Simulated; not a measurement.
# CdCu4Ho, a composed functional: a self-consistent calculation at fixed positions

Program: an electronic-structure code (development build), plane waves with its own PAW datasets. The cell is a known structure type with other elements put in, at an estimated volume. It was generated, and needn't be a real material.

## Input

Lengths are in Å, energies in eV and positions fractional. Keys for the starting density, mixing and convergence are left out.

```yaml
crystal:
  lattice:
    - [0.0, 3.554958, 3.554958]
    - [3.554958, 0.0, 3.554958]
    - [3.554958, 3.554958, 0.0]
  atoms:
    - { symbol: Cd, position: [0.0, 0.0, 0.0] }
    - { symbol: Cu, position: [0.37426, 0.37426, 0.37426], spin: 1.0 }
    - { symbol: Cu, position: [0.87722, 0.37426, 0.37426], spin: 1.0 }
    - { symbol: Cu, position: [0.37426, 0.37426, 0.87722], spin: 1.0 }
    - { symbol: Cu, position: [0.37426, 0.87722, 0.37426], spin: 1.0 }
    - { symbol: Ho, position: [0.75, 0.75, 0.75], spin: 4.0 }
kpoints:
  mp_grid: { grid: [3, 3, 3], shift: [0, 0, 0] }
magnetization:
  spin_polarized: true
scf:
  occupations: { method: cold, width: 0.0102 }
hamiltonian:
  pseudopotentials: { kind: paw }
  xc:
    exchange: pbe
    correlation: pbe
    exx: [{ coeff: 0.182, omega: 1.031 }, { coeff: 0.115 }]
basis:
  ecutwfc: 420
```

## Result

The hybrid ran on the mesh above. Its free energy and density were then corrected to a 5×5×5 mesh, by adding the change that a PBE run showed between the two meshes.

- Free energy: -46074.5422 eV per cell, -7679.0904 eV per atom (its zero depends on the PAW datasets)
- Valence electrons: 117
- Spin: collinear
- Total spin moment of the cell: about 4.4 μB

Electrons near each atom are the smooth valence density's integral over a sphere (radii in Å: Cd 1.40, Cu 1.40, Ho 1.40). The spheres may overlap, only waves up to 11 Å⁻¹ are summed, and the values aren't ionic charges. The spin moments are the program's own, from other spheres that don't overlap.

| Atom | Electrons | Spin moment, μB |
|---|---|---|
| Cd 1 | 18.73 | 0.06 |
| Cu 2 | 18.74 | 0.09 |
| Cu 3 | 18.74 | 0.12 |
| Cu 4 | 18.74 | 0.10 |
| Cu 5 | 18.74 | 0.10 |
| Ho 6 | 18.68 | 4.08 |

Long-wave Fourier components of the smooth valence density, as its integral over the cell times exp(-iG·r), in electrons:

| h k l | d, Å | Re | Im |
|---|---|---|---|
| 0 0 1 | 4.105 | -6.88 | -7.44 |
| 0 1 0 | 4.105 | -6.88 | -7.44 |
| 1 0 0 | 4.105 | -6.87 | -7.44 |
| 1 1 1 | 4.105 | -6.88 | 7.44 |
| 0 1 1 | 3.555 | -0.52 | 0.00 |
| 1 0 1 | 3.555 | -0.54 | 0.00 |
| 1 1 0 | 3.555 | -0.54 | 0.00 |
| 0 1 -1 | 2.514 | 23.3 | 0.00 |
| 1 0 -1 | 2.514 | 23.4 | 0.00 |
| 1 1 2 | 2.514 | 23.4 | 0.00 |
| 1 2 1 | 2.514 | 23.4 | 0.00 |
| 1 -1 0 | 2.514 | 23.4 | 0.00 |
| 2 1 1 | 2.514 | 23.4 | 0.00 |
| 0 1 2 | 2.144 | 27.0 | -26.9 |

This state isn't known to be the ground state. An open f shell has many self-consistent states, and a run often ends in a higher one.
